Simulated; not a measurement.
# O2Na5SZn, r2SCANh: a self-consistent calculation at fixed positions

Program: an electronic-structure code (development build), plane waves with its own PAW datasets. The cell is a known structure type with other elements put in, at an estimated volume. It was generated, and needn't be a real material.

## Input

Lengths are in Å, energies in eV and positions fractional. Keys for the starting density, mixing and convergence are left out.

```yaml
crystal:
  lattice:
    - [4.665476, 0.0, 0.0]
    - [0.0, 4.665476, 0.0]
    - [0.0, 0.0, 8.289915]
  atoms:
    - { symbol: O, position: [0.0, 0.0, 0.2191] }
    - { symbol: O, position: [0.0, 0.0, 0.7809] }
    - { symbol: Na, position: [0.0, 0.5, 0.2575] }
    - { symbol: Na, position: [0.5, 0.0, 0.2575] }
    - { symbol: Na, position: [0.0, 0.5, 0.7425] }
    - { symbol: Na, position: [0.5, 0.0, 0.7425] }
    - { symbol: S, position: [0.5, 0.5, 0.5] }
    - { symbol: Na, position: [0.0, 0.0, 0.5] }
    - { symbol: Zn, position: [0.0, 0.0, 0.0] }
kpoints:
  mp_grid: { grid: [2, 2, 1], shift: [0, 0, 0] }
magnetization:
  spin_polarized: false
scf:
  occupations: { method: fermi_dirac }
hamiltonian:
  pseudopotentials: { kind: paw }
  xc: r2scanh
basis:
  ecutwfc: 500
```

## Result

The hybrid ran on the mesh above. Its free energy and density were then corrected to a 4×4×2 mesh, by adding the change that an r2SCAN run showed between the two meshes.

- Free energy: -12815.8587 eV per cell, -1423.9843 eV per atom (its zero depends on the PAW datasets)
- Valence electrons: 75
- k-points at the start of the run: 3
- Spin: not polarised

Electrons near each atom are the smooth valence density's integral over a sphere (radii in Å: O 0.95, Na 1.40, S 1.32, Zn 1.40). The spheres may overlap, only waves up to 11 Å⁻¹ are summed, and the values aren't ionic charges.

| Atom | Electrons |
|---|---|
| O 1 | 5.68 |
| O 2 | 5.68 |
| Na 3 | 8.33 |
| Na 4 | 8.33 |
| Na 5 | 8.33 |
| Na 6 | 8.33 |
| S 7 | 5.24 |
| Na 8 | 8.30 |
| Zn 9 | 11.91 |

Long-wave Fourier components of the smooth valence density, as its integral over the cell times exp(-iG·r), in electrons:

| h k l | d, Å | Re | Im |
|---|---|---|---|
| 0 0 1 | 8.290 | -2.11 | 0.00 |
| 0 1 0 | 4.665 | 24.2 | 0.00 |
| 1 0 0 | 4.665 | 24.2 | 0.00 |
| 0 0 2 | 4.145 | -18.4 | 0.00 |
| 0 1 1 | 4.066 | 8.32 | 0.00 |
| 0 1 -1 | 4.066 | 8.32 | 0.00 |
| 1 0 1 | 4.066 | 8.32 | 0.00 |
| 1 0 -1 | 4.066 | 8.32 | 0.00 |
| 1 1 0 | 3.299 | 0.98 | 0.00 |
| 1 -1 0 | 3.299 | 0.98 | 0.00 |
| 0 1 2 | 3.099 | 3.63 | 0.00 |
| 0 1 -2 | 3.099 | 3.63 | 0.00 |
| 1 0 2 | 3.099 | 3.63 | 0.00 |
| 1 0 -2 | 3.099 | 3.63 | 0.00 |

This state isn't known to be the ground state.
